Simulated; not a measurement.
# Cd6, PBE: a self-consistent calculation at fixed positions

Program: an electronic-structure code (development build), plane waves with its own PAW datasets. The cell is a known structure type with other elements put in, then strained and with its atoms displaced. It was generated, and needn't be a real material.

## Input

Lengths are in Å, energies in eV and positions fractional. Keys for the starting density, mixing and convergence are left out.

```yaml
crystal:
  lattice:
    - [0.163179, 4.55584, 4.237413]
    - [4.443917, 0.087562, 4.313029]
    - [4.419775, 4.607314, 0.111705]
  atoms:
    - { symbol: Cd, position: [0.01632, 0.985236, 0.992804] }
    - { symbol: Cd, position: [0.264389, 0.267568, 0.228545] }
    - { symbol: Cd, position: [0.626387, 0.627332, 0.640747] }
    - { symbol: Cd, position: [0.107155, 0.597165, 0.639615] }
    - { symbol: Cd, position: [0.610761, 0.611889, 0.150775] }
    - { symbol: Cd, position: [0.634053, 0.141657, 0.625243] }
kpoints:
  mp_grid: { grid: [4, 4, 4], shift: [0.0, 0.5, 0.5] }
magnetization:
  spin_polarized: false
scf:
  occupations: { method: fermi_dirac }
  lower_state_search: "off"
hamiltonian:
  pseudopotentials: { kind: paw }
  xc: pbe
basis:
  ecutwfc: 420
```

## Result

- Free energy: -49525.9068 eV per cell, -8254.3178 eV per atom (its zero depends on the PAW datasets)
- Energy extrapolated to zero smearing: -49525.8693 eV per cell
- Valence electrons: 120
- k-points at the start of the run: 32
- Spin: not polarised

Electrons near each atom are the smooth valence density's integral over a sphere (radii in Å: Cd 1.40). The spheres may overlap, only waves up to 11 Å⁻¹ are summed, and the values aren't ionic charges.

| Atom | Electrons |
|---|---|
| Cd 1 | 18.55 |
| Cd 2 | 18.55 |
| Cd 3 | 18.64 |
| Cd 4 | 18.66 |
| Cd 5 | 18.65 |
| Cd 6 | 18.64 |

Long-wave Fourier components of the smooth valence density, as its integral over the cell times exp(-iG·r), in electrons:

| h k l | d, Å | Re | Im |
|---|---|---|---|
| 1 1 1 | 5.179 | -3.70 | -8.23 |
| 0 1 0 | 5.048 | -13.0 | 4.41 |
| 0 0 1 | 4.997 | -4.45 | 8.38 |
| 1 0 0 | 4.924 | -7.58 | 6.41 |
| 1 0 1 | 4.536 | -1.89 | -1.60 |
| 0 1 1 | 4.346 | 2.37 | 1.86 |
| 1 1 0 | 4.216 | 0.74 | 2.42 |
| 1 1 2 | 3.188 | 28.1 | 6.44 |
| 2 1 1 | 3.099 | 27.7 | -7.06 |
| 1 2 1 | 3.094 | 26.8 | 11.1 |
| 1 -1 0 | 3.090 | 27.2 | -2.03 |
| 0 1 -1 | 3.077 | 26.9 | 0.19 |
| 1 0 -1 | 2.962 | 26.8 | -10.5 |
| 2 1 2 | 2.747 | 31.2 | -29.2 |

This state isn't known to be the ground state.
